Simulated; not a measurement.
# NiCo2O6, r2SCAN: a self-consistent calculation at fixed positions

Program: an electronic-structure code (development build), plane waves with its own PAW datasets. The cell is a known structure type with other elements put in, at an estimated volume. It was generated, and needn't be a real material.

## Input

Lengths are in Å, energies in eV and positions fractional. Keys for the starting density, mixing and convergence are left out.

```yaml
crystal:
  lattice:
    - [0.0, 3.487271, 0.0]
    - [4.600652, -1.743635, 0.0]
    - [2.419438, 0.0, -6.126413]
  atoms:
    - { symbol: Ni, position: [0.0, 0.0, 0.0], spin: -2.0 }
    - { symbol: Co, position: [0.8148, 0.6126, 0.6554], spin: -3.0 }
    - { symbol: Co, position: [0.2022, 0.3874, 0.3446], spin: 3.0 }
    - { symbol: O, position: [0.673, 0.308, 0.89], spin: 0.0 }
    - { symbol: O, position: [0.365, 0.692, 0.11], spin: 0.0 }
    - { symbol: O, position: [0.978, 0.93, 0.723], spin: 0.0 }
    - { symbol: O, position: [0.048, 0.07, 0.277], spin: 0.0 }
    - { symbol: O, position: [0.708, 0.384, 0.436], spin: 0.0 }
    - { symbol: O, position: [0.324, 0.616, 0.564], spin: 0.0 }
kpoints:
  mp_grid: { grid: [6, 4, 3], shift: [0.0, 0.0, 0.0] }
magnetization:
  spin_polarized: true
scf:
  occupations: { method: tetrahedron }
hamiltonian:
  pseudopotentials: { kind: paw }
  xc: r2scan
basis:
  ecutwfc: 500
```

## Result

- Free energy: -19510.1885 eV per cell, -2167.7987 eV per atom (its zero depends on the PAW datasets)
- Valence electrons: 88
- k-points at the start of the run: 38
- Spin: collinear
- Total spin moment of the cell: about -2.0 μB

Electrons near each atom are the smooth valence density's integral over a sphere (radii in Å: Ni 1.38, Co 1.39, O 0.95). The spheres may overlap, only waves up to 11 Å⁻¹ are summed, and the values aren't ionic charges. The spin moments are the program's own, from other spheres that don't overlap.

| Atom | Electrons | Spin moment, μB |
|---|---|---|
| Ni 1 | 17.33 | -1.48 |
| Co 2 | 18.52 | -1.27 |
| Co 3 | 18.53 | 0.97 |
| O 4 | 5.64 | -0.23 |
| O 5 | 5.65 | 0.13 |
| O 6 | 5.64 | -0.41 |
| O 7 | 5.63 | 0.30 |
| O 8 | 5.66 | 0.06 |
| O 9 | 5.66 | 0.04 |

Long-wave Fourier components of the smooth valence density, as its integral over the cell times exp(-iG·r), in electrons:

| h k l | d, Å | Re | Im |
|---|---|---|---|
| 0 0 1 | 6.126 | -4.36 | 0.00 |
| 0 1 1 | 4.334 | 13.8 | 0.00 |
| 0 1 0 | 4.279 | -8.33 | 0.00 |
| 1 0 0 | 3.229 | 23.0 | -0.26 |
| 1 -1 0 | 3.229 | 23.0 | -0.22 |
| 0 1 2 | 3.084 | 36.6 | 0.01 |
| 0 0 2 | 3.063 | 3.62 | -0.01 |
| 1 0 1 | 3.036 | -16.2 | 1.96 |
| 1 -1 -1 | 3.036 | -16.2 | 1.94 |
| 0 1 -1 | 3.025 | 40.2 | 0.01 |
| 1 0 -1 | 2.706 | 27.3 | -0.83 |
| 1 -1 1 | 2.706 | 27.3 | -0.80 |
| 1 -1 -2 | 2.394 | 8.20 | 1.15 |
| 1 0 2 | 2.394 | 8.19 | 1.13 |

A later search on this cell and these settings reached a state 5.2 meV per atom lower, so the state above isn't the ground state.
